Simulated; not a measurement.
# Pt2Si2Th, PBE: a self-consistent calculation at fixed positions

Program: an electronic-structure code (development build), plane waves with its own PAW datasets. The cell is a known structure type with other elements put in, then strained and with its atoms displaced. It was generated, and needn't be a real material.

## Input

Lengths are in Å, energies in eV and positions fractional. Keys for the starting density, mixing and convergence are left out.

```yaml
crystal:
  lattice:
    - [0.035595, 4.247116, -0.029615]
    - [4.084479, 0.035595, 0.054882]
    - [1.995023, 2.176439, -4.918356]
  atoms:
    - { symbol: Pt, position: [0.787729, 0.235621, 0.479125] }
    - { symbol: Pt, position: [0.253227, 0.787084, 0.46737] }
    - { symbol: Si, position: [0.359392, 0.359368, 0.257224] }
    - { symbol: Si, position: [0.646011, 0.674419, 0.729379] }
    - { symbol: Th, position: [0.013948, 0.018226, 0.980261] }
kpoints:
  mp_grid: { grid: [5, 5, 4], shift: [0.0, 0.0, 0.5] }
magnetization:
  spin_polarized: false
scf:
  occupations: { method: fermi_dirac }
  lower_state_search: "off"
hamiltonian:
  pseudopotentials: { kind: paw }
  xc: pbe
basis:
  ecutwfc: 420
```

## Result

- Free energy: -39555.0037 eV per cell, -7911.0007 eV per atom (its zero depends on the PAW datasets)
- Energy extrapolated to zero smearing: -39554.9583 eV per cell
- Valence electrons: 56
- k-points at the start of the run: 50
- Spin: not polarised

Electrons near each atom are the smooth valence density's integral over a sphere (radii in Å: Pt 1.40, Si 1.40, Th 1.40). The spheres may overlap, only waves up to 11 Å⁻¹ are summed, and the values aren't ionic charges.

| Atom | Electrons |
|---|---|
| Pt 1 | 17.54 |
| Pt 2 | 17.51 |
| Si 3 | 4.33 |
| Si 4 | 4.04 |
| Th 5 | 8.57 |

Long-wave Fourier components of the smooth valence density, as its integral over the cell times exp(-iG·r), in electrons:

| h k l | d, Å | Re | Im |
|---|---|---|---|
| 0 0 1 | 4.929 | -21.9 | -4.02 |
| 1 0 1 | 3.921 | -0.72 | -0.01 |
| 1 0 0 | 3.880 | 6.32 | -0.85 |
| 0 1 0 | 3.808 | 7.90 | -0.73 |
| 0 1 1 | 3.737 | -0.46 | -0.08 |
| 1 1 1 | 2.969 | -15.8 | 0.23 |
| 1 -1 0 | 2.918 | -14.9 | 1.48 |
| 1 0 2 | 2.617 | 7.07 | 1.22 |
| 0 1 -1 | 2.594 | 0.14 | 0.09 |
| 1 0 -1 | 2.581 | 2.37 | -0.22 |
| 1 1 0 | 2.554 | 20.0 | -4.10 |
| 1 -1 1 | 2.544 | 19.5 | 2.24 |
| 1 1 2 | 2.533 | 20.6 | 2.56 |
| 0 1 2 | 2.527 | 4.73 | 0.71 |

This state isn't known to be the ground state.
